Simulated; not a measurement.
# Co4C3, PBE with spin-orbit coupling: a self-consistent calculation at fixed positions

Program: an electronic-structure code (development build), plane waves with its own PAW datasets. The cell is a known structure type with other elements put in, at an estimated volume. It was generated, and needn't be a real material.

## Input

Lengths are in Å, energies in eV and positions fractional. Keys for the starting density, mixing and convergence are left out.

```yaml
crystal:
  lattice:
    - [3.051394, 0.0, 0.0]
    - [-1.525697, 2.642586, 0.0]
    - [-1.525697, 0.880862, 7.632307]
  atoms:
    - { symbol: Co, position: [0.128, 0.872, 0.384], spin: 3, spin_axis: [-0.19478, 0.11246, 0.97438] }
    - { symbol: Co, position: [0.872, 0.128, 0.616], spin: 3, spin_axis: [-0.19478, 0.11246, 0.97438] }
    - { symbol: C, position: [0.217, 0.783, 0.651] }
    - { symbol: C, position: [0.783, 0.217, 0.349] }
    - { symbol: Co, position: [0.293, 0.707, 0.879], spin: 3, spin_axis: [-0.19478, 0.11246, 0.97438] }
    - { symbol: Co, position: [0.707, 0.293, 0.121], spin: 3, spin_axis: [-0.19478, 0.11246, 0.97438] }
    - { symbol: C, position: [0.0, 0.0, 0.0] }
kpoints:
  mp_grid: { grid: [7, 7, 3], shift: [0.0, 0.0, 0.5] }
magnetization:
  noncollinear: true
  spin_orbit: true
scf:
  occupations: { method: fermi_dirac }
hamiltonian:
  pseudopotentials: { kind: paw_fr }
  xc: pbe
basis:
  ecutwfc: 420
```

## Result

- Free energy: -21255.6522 eV per cell, -3036.5217 eV per atom (its zero depends on the PAW datasets)
- Energy extrapolated to zero smearing: -21255.5995 eV per cell
- Valence electrons: 80
- k-points at the start of the run: 74
- Spin: spinor wavefunctions, with every site's spin moment under 0.01 μB

Electrons near each atom are the smooth valence density's integral over a sphere (radii in Å: Co 1.39, C 1.06). The spheres may overlap, only waves up to 11 Å⁻¹ are summed, and the values aren't ionic charges.

| Atom | Electrons |
|---|---|
| Co 1 | 18.29 |
| Co 2 | 18.29 |
| C 3 | 4.51 |
| C 4 | 4.51 |
| Co 5 | 17.80 |
| Co 6 | 17.80 |
| C 7 | 3.88 |

Long-wave Fourier components of the smooth valence density, as its integral over the cell times exp(-iG·r), in electrons:

| h k l | d, Å | Re | Im |
|---|---|---|---|
| 0 0 1 | 7.632 | -1.30 | 0.00 |
| 0 0 2 | 3.816 | 5.50 | 0.00 |
| 0 1 0 | 2.625 | 12.8 | 0.00 |
| 1 0 0 | 2.625 | 12.8 | 0.00 |
| 1 -1 -1 | 2.625 | 12.8 | 0.00 |
| 0 1 1 | 2.575 | -22.3 | 0.00 |
| 1 0 -1 | 2.575 | -22.3 | 0.00 |
| 1 -1 0 | 2.575 | -22.3 | 0.00 |
| 0 0 3 | 2.544 | 3.88 | 0.00 |
| 0 1 -1 | 2.399 | -7.52 | 0.00 |
| 1 0 1 | 2.399 | -7.52 | 0.00 |
| 1 -1 -2 | 2.399 | -7.52 | 0.00 |
| 0 1 2 | 2.289 | -30.0 | 0.00 |
| 1 0 -2 | 2.289 | -30.0 | 0.00 |

This state isn't known to be the ground state.
